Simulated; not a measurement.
# VF3K, PBE0: a self-consistent calculation at fixed positions

Program: an electronic-structure code (development build), plane waves with its own PAW datasets. The cell is strained, with displaced atoms. It was generated, and needn't be a real material.

## Input

Lengths are in Å, energies in eV and positions fractional. Keys for the starting density, mixing and convergence are left out.

```yaml
crystal:
  lattice:
    - [4.09668, 0.049762, 0.013949]
    - [0.049762, 4.168536, -0.011608]
    - [0.013949, -0.011608, 4.262592]
  atoms:
    - { symbol: V, position: [0.507632, 0.524809, 0.512229], spin: 2.0 }
    - { symbol: F, position: [0.5093, 0.473148, 0.998902] }
    - { symbol: F, position: [0.966211, 0.532079, 0.542846] }
    - { symbol: F, position: [0.483223, 0.975266, 0.515776] }
    - { symbol: K, position: [0.022915, 0.020519, 0.003163] }
kpoints:
  mp_grid: { grid: [3, 3, 3], shift: [0, 0, 0] }
magnetization:
  spin_polarized: true
scf:
  occupations: { method: cold, width: 0.0525 }
hamiltonian:
  pseudopotentials: { kind: paw }
  xc: pbe0
basis:
  ecutwfc: 420
```

## Result

The hybrid ran on the mesh above. Its free energy and density were then corrected to a 5×4×4 mesh, by adding the change that a PBE run showed between the two meshes.

- Free energy: -6881.2709 eV per cell, -1376.2542 eV per atom (its zero depends on the PAW datasets)
- Valence electrons: 43
- k-points at the start of the run: 14
- Spin: collinear
- Total spin moment of the cell: about 3.0 μB

Electrons near each atom are the smooth valence density's integral over a sphere (radii in Å: V 1.40, F 0.96, K 1.40). The spheres may overlap, only waves up to 11 Å⁻¹ are summed, and the values aren't ionic charges. The spin moments are the program's own, from other spheres that don't overlap.

| Atom | Electrons | Spin moment, μB |
|---|---|---|
| V 1 | 12.53 | 2.08 |
| F 2 | 6.76 | 0.02 |
| F 3 | 6.80 | 0.03 |
| F 4 | 6.80 | 0.03 |
| K 5 | 7.82 | 0.00 |

Long-wave Fourier components of the smooth valence density, as its integral over the cell times exp(-iG·r), in electrons:

| h k l | d, Å | Re | Im |
|---|---|---|---|
| 0 0 1 | 4.263 | -9.65 | 3.01 |
| 0 1 0 | 4.168 | -9.69 | 1.91 |
| 1 0 0 | 4.096 | -10.0 | 0.59 |
| 0 1 -1 | 2.988 | 8.05 | -3.15 |
| 0 1 1 | 2.972 | 7.03 | -6.48 |
| 1 0 1 | 2.963 | 7.69 | -1.22 |
| 1 1 0 | 2.957 | 7.58 | -3.92 |
| 1 0 -1 | 2.943 | 8.23 | -1.46 |
| 1 -1 0 | 2.887 | 7.90 | -2.34 |
| 1 1 1 | 2.431 | 11.2 | 0.97 |
| 1 1 -1 | 2.429 | 10.7 | 3.47 |
| 1 -1 1 | 2.400 | 11.0 | -1.43 |
| 1 -1 -1 | 2.381 | 10.0 | 0.85 |
| 0 0 2 | 2.131 | 21.7 | -4.07 |

This state isn't known to be the ground state. A hybrid can settle in a wrong state on a partly filled d or f shell, so these values are doubtful.
